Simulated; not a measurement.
# Si4K2, PBE: a self-consistent calculation at fixed positions

Program: an electronic-structure code (development build), plane waves with its own PAW datasets. The cell is a known structure type with other elements put in, then strained and with its atoms displaced. It was generated, and needn't be a real material.

## Input

Lengths are in Å, energies in eV and positions fractional. Keys for the starting density, mixing and convergence are left out.

```yaml
crystal:
  lattice:
    - [-0.008102, 4.267889, -0.017811]
    - [4.396048, -0.008102, -0.041021]
    - [2.261566, 2.159242, -7.041716]
  atoms:
    - { symbol: Si, position: [0.454537, 0.404984, 0.147297] }
    - { symbol: Si, position: [0.163342, 0.648022, 0.654742] }
    - { symbol: Si, position: [0.339013, 0.850625, 0.300188] }
    - { symbol: Si, position: [0.547809, 0.530476, 0.830412] }
    - { symbol: K, position: [0.979225, 0.935062, 0.000496] }
    - { symbol: K, position: [0.706805, 0.224965, 0.4815] }
kpoints:
  mp_grid: { grid: [5, 4, 3], shift: [0.5, 0.5, 0.5] }
magnetization:
  spin_polarized: false
scf:
  occupations: { method: fermi_dirac }
  lower_state_search: "off"
hamiltonian:
  pseudopotentials: { kind: paw }
  xc: pbe
basis:
  ecutwfc: 420
```

## Result

- Free energy: -5616.6076 eV per cell, -936.1013 eV per atom (its zero depends on the PAW datasets)
- Energy extrapolated to zero smearing: -5616.5491 eV per cell
- Valence electrons: 34
- k-points at the start of the run: 30
- Spin: not polarised

Electrons near each atom are the smooth valence density's integral over a sphere (radii in Å: Si 1.40, K 1.40). The spheres may overlap, only waves up to 11 Å⁻¹ are summed, and the values aren't ionic charges.

| Atom | Electrons |
|---|---|
| Si 1 | 3.45 |
| Si 2 | 3.24 |
| Si 3 | 3.29 |
| Si 4 | 3.38 |
| K 5 | 8.00 |
| K 6 | 7.96 |

Long-wave Fourier components of the smooth valence density, as its integral over the cell times exp(-iG·r), in electrons:

| h k l | d, Å | Re | Im |
|---|---|---|---|
| 0 0 1 | 7.011 | 0.75 | -1.11 |
| 0 1 1 | 4.217 | 1.39 | 4.15 |
| 0 1 0 | 4.172 | 3.19 | -1.28 |
| 1 0 1 | 4.092 | 5.22 | -1.91 |
| 1 0 0 | 4.073 | 0.72 | 3.58 |
| 0 0 2 | 3.506 | 8.16 | 0.56 |
| 0 1 2 | 3.233 | 6.93 | -2.85 |
| 0 1 -1 | 3.172 | 4.18 | 7.70 |
| 1 0 2 | 3.165 | 2.89 | 5.51 |
| 1 0 -1 | 3.139 | 5.20 | -4.60 |
| 1 -1 0 | 3.068 | -0.18 | -2.47 |
| 1 1 1 | 3.056 | -0.10 | 0.23 |
| 1 1 2 | 2.821 | 9.16 | 5.71 |
| 1 -1 -1 | 2.818 | 11.3 | -1.78 |

This state isn't known to be the ground state.
